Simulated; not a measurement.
# CH4, r2SCAN: a self-consistent calculation at fixed positions

Program: an electronic-structure code (development build), plane waves with its own PAW datasets. The system is an isolated atom, molecule or cluster in a periodic box.

## Input

Lengths are in Å, energies in eV and positions fractional. Keys for the starting density, mixing and convergence are left out.

```yaml
crystal:
  lattice:
    - [13.076228, 0.0, 0.0]
    - [0.0, 12.898971, 0.0]
    - [0.0, 0.0, 13.037233]
  atoms:
    - { symbol: C, position: [0.514043398, 0.523690493, 0.489447968] }
    - { symbol: H, position: [0.528832075, 0.440691901, 0.495780151] }
    - { symbol: H, position: [0.434718044, 0.537291584, 0.472068581] }
    - { symbol: H, position: [0.565281956, 0.559308099, 0.436018298] }
    - { symbol: H, position: [0.532448658, 0.558405017, 0.563981702] }
kpoints:
  mp_grid: { grid: [1, 1, 1], shift: [0.0, 0.0, 0.0] }
magnetization:
  spin_polarized: false
scf:
  occupations: { method: fermi_dirac, width: 0.0228 }
  lower_state_search: "off"
hamiltonian:
  pseudopotentials: { kind: paw }
  xc: r2scan
basis:
  ecutwfc: 500
```

## Result

- Free energy: -316.6684 eV per cell, -63.3337 eV per atom (its zero depends on the PAW datasets)
- Energy extrapolated to zero smearing: -316.6684 eV per cell
- Valence electrons: 8
- k-points at the start of the run: 1
- Spin: not polarised

Electrons near each atom are the smooth valence density's integral over a sphere (radii in Å: C 1.06, H 0.66). The spheres may overlap, only waves up to 11 Å⁻¹ are summed, and the values aren't ionic charges.

| Atom | Electrons |
|---|---|
| C 1 | 4.64 |
| H 2 | 0.87 |
| H 3 | 0.89 |
| H 4 | 0.90 |
| H 5 | 0.87 |

Long-wave Fourier components of the smooth valence density, as its integral over the cell times exp(-iG·r), in electrons:

| h k l | d, Å | Re | Im |
|---|---|---|---|
| 1 0 0 | 13.076 | -7.60 | 0.71 |
| 0 0 1 | 13.037 | -7.62 | -0.46 |
| 0 1 0 | 12.899 | -7.53 | 1.15 |
| 1 0 1 | 9.232 | 7.27 | -0.25 |
| 1 0 -1 | 9.232 | 7.20 | -1.07 |
| 1 1 0 | 9.183 | 7.05 | -1.73 |
| 1 -1 0 | 9.183 | 7.26 | 0.42 |
| 0 1 1 | 9.169 | 7.24 | -0.63 |
| 0 1 -1 | 9.169 | 7.11 | -1.50 |
| 1 1 1 | 7.508 | -6.82 | 1.22 |
| 1 1 -1 | 7.508 | -6.65 | 1.98 |
| 1 -1 1 | 7.508 | -6.89 | -0.80 |
| 1 -1 -1 | 7.508 | -6.94 | 0.01 |
| 2 0 0 | 6.538 | 6.50 | -1.30 |

This state isn't known to be the ground state.
